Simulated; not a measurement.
# O8Ta2Cs4Ag2, PBE: a self-consistent calculation at fixed positions

Program: an electronic-structure code (development build), plane waves with its own PAW datasets. The cell is a known structure type with other elements put in, then strained and with its atoms displaced. It was generated, and needn't be a real material.

## Input

Lengths are in Å, energies in eV and positions fractional. Keys for the starting density, mixing and convergence are left out.

```yaml
crystal:
  lattice:
    - [-5.508749, -0.004406, 0.007186]
    - [2.739578, 0.081698, 11.174882]
    - [2.759572, 6.459443, 0.041946]
  atoms:
    - { symbol: O, position: [0.314162, 0.144218, 0.07421] }
    - { symbol: O, position: [0.847016, 0.144118, 0.410106] }
    - { symbol: O, position: [0.5236, 0.363696, 0.434904] }
    - { symbol: O, position: [0.759743, 0.357405, 0.054916] }
    - { symbol: O, position: [0.715119, 0.848284, 0.926951] }
    - { symbol: O, position: [0.133582, 0.869733, 0.563178] }
    - { symbol: O, position: [0.467434, 0.640225, 0.565094] }
    - { symbol: O, position: [0.138771, 0.650015, 0.952055] }
    - { symbol: Ta, position: [0.41842, 0.758507, 0.737941] }
    - { symbol: Ta, position: [0.619819, 0.25049, 0.243409] }
    - { symbol: Cs, position: [0.610527, 0.10496, 0.720576] }
    - { symbol: Cs, position: [0.173529, 0.394244, 0.742023] }
    - { symbol: Cs, position: [0.431848, 0.894101, 0.207076] }
    - { symbol: Cs, position: [0.816826, 0.616734, 0.256671] }
    - { symbol: Ag, position: [0.848624, 0.732628, 0.743051] }
    - { symbol: Ag, position: [0.136929, 0.249991, 0.241493] }
kpoints:
  mp_grid: { grid: [4, 2, 3], shift: [0.5, 0.0, 0.0] }
magnetization:
  spin_polarized: false
scf:
  occupations: { method: fermi_dirac }
  lower_state_search: "off"
hamiltonian:
  pseudopotentials: { kind: paw }
  xc: pbe
basis:
  ecutwfc: 420
```

## Result

- Free energy: -62271.6442 eV per cell, -3891.9778 eV per atom (its zero depends on the PAW datasets)
- Energy extrapolated to zero smearing: -62271.6440 eV per cell
- Valence electrons: 148
- k-points at the start of the run: 12
- Spin: not polarised

Electrons near each atom are the smooth valence density's integral over a sphere (radii in Å: O 0.95, Ta 1.40, Cs 1.40, Ag 1.40). The spheres may overlap, only waves up to 11 Å⁻¹ are summed, and the values aren't ionic charges.

| Atom | Electrons |
|---|---|
| O 1 | 5.65 |
| O 2 | 5.62 |
| O 3 | 5.48 |
| O 4 | 5.57 |
| O 5 | 5.69 |
| O 6 | 5.46 |
| O 7 | 5.58 |
| O 8 | 5.46 |
| Ta 9 | 11.55 |
| Ta 10 | 11.78 |
| Cs 11 | 6.70 |
| Cs 12 | 6.68 |
| Cs 13 | 6.69 |
| Cs 14 | 6.69 |
| Ag 15 | 18.37 |
| Ag 16 | 18.08 |

Long-wave Fourier components of the smooth valence density, as its integral over the cell times exp(-iG·r), in electrons:

| h k l | d, Å | Re | Im |
|---|---|---|---|
| 0 1 0 | 11.178 | -1.10 | 0.41 |
| 0 0 1 | 6.457 | 0.18 | -1.11 |
| 0 1 1 | 5.626 | -51.6 | -2.41 |
| 0 2 0 | 5.589 | -57.6 | -2.34 |
| 0 1 -1 | 5.557 | 52.6 | 0.83 |
| 1 -1 -1 | 4.948 | -0.03 | -4.25 |
| 1 0 0 | 4.947 | -3.61 | 5.83 |
| 1 0 -1 | 4.941 | 10.8 | 0.07 |
| 1 -1 0 | 4.930 | 3.87 | -1.88 |
| 0 2 1 | 4.256 | -2.17 | 2.90 |
| 1 1 0 | 4.204 | -13.1 | -0.89 |
| 1 -2 -1 | 4.198 | -5.57 | 5.63 |
| 0 2 -1 | 4.196 | -2.29 | 0.18 |
| 1 1 -1 | 4.186 | -3.61 | 4.08 |

This state isn't known to be the ground state.
